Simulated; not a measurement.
# TeAuBi, r2SCAN: a self-consistent calculation at fixed positions

Program: an electronic-structure code (development build), plane waves with its own PAW datasets. The cell is a known structure type with other elements put in, then strained and with its atoms displaced. It was generated, and needn't be a real material.

## Input

Lengths are in Å, energies in eV and positions fractional. Keys for the starting density, mixing and convergence are left out.

```yaml
crystal:
  lattice:
    - [4.06175, 0.004207, -0.021271]
    - [-2.027231, 3.507688, 0.029876]
    - [-0.033452, 0.034941, 6.346234]
  atoms:
    - { symbol: Te, position: [0.611151, 0.27605, 0.395361] }
    - { symbol: Au, position: [0.323212, 0.671113, 0.721288] }
    - { symbol: Bi, position: [0.015216, 0.008676, 0.012949] }
kpoints:
  mp_grid: { grid: [5, 5, 3], shift: [0.0, 0.0, 0.0] }
magnetization:
  spin_polarized: false
scf:
  occupations: { method: fermi_dirac, width: 0.1065 }
  lower_state_search: "off"
hamiltonian:
  pseudopotentials: { kind: paw }
  xc: r2scan
basis:
  ecutwfc: 500
```

## Result

- Free energy: -32569.1183 eV per cell, -10856.3728 eV per atom (its zero depends on the PAW datasets)
- Energy extrapolated to zero smearing: -32569.0815 eV per cell
- Valence electrons: 50
- k-points at the start of the run: 38
- Spin: not polarised

Electrons near each atom are the smooth valence density's integral over a sphere (radii in Å: Te 1.40, Au 1.40, Bi 1.40). The spheres may overlap, only waves up to 11 Å⁻¹ are summed, and the values aren't ionic charges.

| Atom | Electrons |
|---|---|
| Te 1 | 13.98 |
| Au 2 | 17.74 |
| Bi 3 | 12.66 |

Long-wave Fourier components of the smooth valence density, as its integral over the cell times exp(-iG·r), in electrons:

| h k l | d, Å | Re | Im |
|---|---|---|---|
| 0 0 1 | 6.346 | -1.49 | 7.09 |
| 1 0 0 | 3.519 | -4.91 | -5.94 |
| 1 -1 0 | 3.512 | -3.93 | 1.34 |
| 0 1 0 | 3.510 | 1.07 | 0.72 |
| 0 0 2 | 3.173 | -0.89 | 3.94 |
| 1 -1 -1 | 3.092 | 27.9 | 8.99 |
| 0 1 1 | 3.086 | -5.96 | -0.15 |
| 1 0 -1 | 3.082 | 0.44 | -2.33 |
| 1 0 1 | 3.073 | 28.9 | -5.16 |
| 0 1 -1 | 3.057 | 26.3 | 10.4 |
| 1 -1 1 | 3.054 | -1.61 | -0.03 |
| 1 -1 -2 | 2.372 | 1.11 | -6.01 |
| 0 1 2 | 2.367 | 19.2 | -10.2 |
| 1 0 -2 | 2.361 | 15.5 | 13.2 |

This state isn't known to be the ground state.
